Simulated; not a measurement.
# Ba2ZnN2, LDA: a self-consistent calculation at fixed positions

Program: an electronic-structure code (development build), plane waves with its own PAW datasets. The cell is strained, with displaced atoms. It was generated, and needn't be a real material.

## Input

Lengths are in Å, energies in eV and positions fractional. Keys for the starting density, mixing and convergence are left out.

```yaml
crystal:
  lattice:
    - [0.005579, 4.039769, -0.004135]
    - [3.898316, 0.005579, 0.028382]
    - [1.907327, 2.029175, -6.584979]
  atoms:
    - { symbol: Ba, position: [0.335105, 0.3545, 0.308409] }
    - { symbol: Ba, position: [0.630434, 0.673009, 0.69964] }
    - { symbol: Zn, position: [0.993073, 0.003754, 0.017335] }
    - { symbol: "N", position: [0.146228, 0.170469, 0.717277] }
    - { symbol: "N", position: [0.862592, 0.843443, 0.292616] }
kpoints:
  mp_grid: { grid: [5, 5, 3], shift: [0.0, 0.5, 0.0] }
magnetization:
  spin_polarized: false
scf:
  occupations: { method: fermi_dirac }
  lower_state_search: "off"
hamiltonian:
  pseudopotentials: { kind: paw }
  xc: lda
basis:
  ecutwfc: 420
```

## Result

- Free energy: -15555.5998 eV per cell, -3111.1200 eV per atom (its zero depends on the PAW datasets)
- Energy extrapolated to zero smearing: -15555.5895 eV per cell
- Valence electrons: 42
- k-points at the start of the run: 38
- Spin: not polarised

Electrons near each atom are the smooth valence density's integral over a sphere (radii in Å: Ba 1.40, Zn 1.40, N 1.02). The spheres may overlap, only waves up to 11 Å⁻¹ are summed, and the values aren't ionic charges.

| Atom | Electrons |
|---|---|
| Ba 1 | 7.45 |
| Ba 2 | 7.45 |
| Zn 3 | 11.81 |
| N 4 | 4.65 |
| N 5 | 4.75 |

Long-wave Fourier components of the smooth valence density, as its integral over the cell times exp(-iG·r), in electrons:

| h k l | d, Å | Re | Im |
|---|---|---|---|
| 0 0 1 | 6.597 | 3.39 | -0.97 |
| 1 0 1 | 3.865 | 8.97 | -1.38 |
| 1 0 0 | 3.861 | 8.71 | -0.38 |
| 0 1 0 | 3.753 | 8.36 | 0.05 |
| 0 1 1 | 3.724 | 9.17 | -1.02 |
| 0 0 2 | 3.298 | -4.71 | -1.15 |
| 1 0 2 | 2.978 | 8.54 | -0.51 |
| 1 0 -1 | 2.972 | 8.44 | 2.11 |
| 0 1 -1 | 2.938 | 8.23 | 0.40 |
| 0 1 2 | 2.897 | 8.38 | -2.21 |
| 1 1 1 | 2.809 | 20.5 | -1.41 |
| 1 -1 0 | 2.801 | 20.4 | 1.78 |
| 1 1 0 | 2.593 | 3.84 | 0.29 |
| 1 -1 1 | 2.589 | 3.46 | -0.65 |

This state isn't known to be the ground state.
